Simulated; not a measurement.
# N2CeSr, a composed functional: a self-consistent calculation at fixed positions

Program: an electronic-structure code (development build), plane waves with its own PAW datasets. The cell is strained, with displaced atoms. It was generated, and needn't be a real material.

## Input

Lengths are in Å, energies in eV and positions fractional. Keys for the starting density, mixing and convergence are left out.

```yaml
crystal:
  lattice:
    - [1.808141, 3.045401, 0.001231]
    - [-1.904903, 3.101267, -0.067591]
    - [-1.758904, 0.989052, 5.891704]
  atoms:
    - { symbol: "N", position: [0.2492, 0.51372, 0.733754] }
    - { symbol: "N", position: [0.812802, 0.420458, 0.281802] }
    - { symbol: Ce, position: [0.439868, 0.046665, 0.451077] }
    - { symbol: Sr, position: [0.018878, 0.953884, 0.026289] }
kpoints:
  mp_grid: { grid: [6, 6, 3], shift: [0.5, 0.5, 0.0] }
magnetization:
  spin_polarized: false
scf:
  occupations: { method: gaussian, width: 0.1754 }
  lower_state_search: standard
hamiltonian:
  pseudopotentials: { kind: paw }
  xc: { exchange: r2scan, correlation: pbesol }
basis:
  ecutwfc: 500
```

## Result

- Free energy: -10937.9095 eV per cell, -2734.4774 eV per atom (its zero depends on the PAW datasets)
- Energy extrapolated to zero smearing: -10937.9095 eV per cell
- Valence electrons: 32
- k-points at the start of the run: 54
- Spin: not polarised

Electrons near each atom are the smooth valence density's integral over a sphere (radii in Å: N 1.02, Ce 1.40, Sr 1.40). The spheres may overlap, only waves up to 11 Å⁻¹ are summed, and the values aren't ionic charges.

| Atom | Electrons |
|---|---|
| N 1 | 4.65 |
| N 2 | 5.05 |
| Ce 3 | 9.54 |
| Sr 4 | 8.19 |

Long-wave Fourier components of the smooth valence density, as its integral over the cell times exp(-iG·r), in electrons:

| h k l | d, Å | Re | Im |
|---|---|---|---|
| 0 0 1 | 5.933 | -2.34 | -3.83 |
| 0 1 1 | 3.144 | -1.08 | 0.44 |
| 1 0 0 | 3.098 | 1.88 | -2.57 |
| 0 1 0 | 3.070 | 2.28 | -1.46 |
| 1 1 0 | 3.038 | 0.76 | 0.33 |
| 0 0 2 | 2.966 | 1.26 | 1.77 |
| 1 0 -1 | 2.937 | 2.03 | 1.57 |
| 1 1 1 | 2.885 | 1.52 | 1.92 |
| 1 0 1 | 2.588 | 11.9 | -0.41 |
| 0 1 2 | 2.556 | 12.9 | 1.60 |
| 1 1 -1 | 2.553 | 12.6 | 0.88 |
| 0 1 -1 | 2.441 | 3.11 | 3.75 |
| 1 0 -2 | 2.328 | 1.18 | 1.14 |
| 1 1 2 | 2.302 | 2.34 | -2.13 |

This state isn't known to be the ground state.
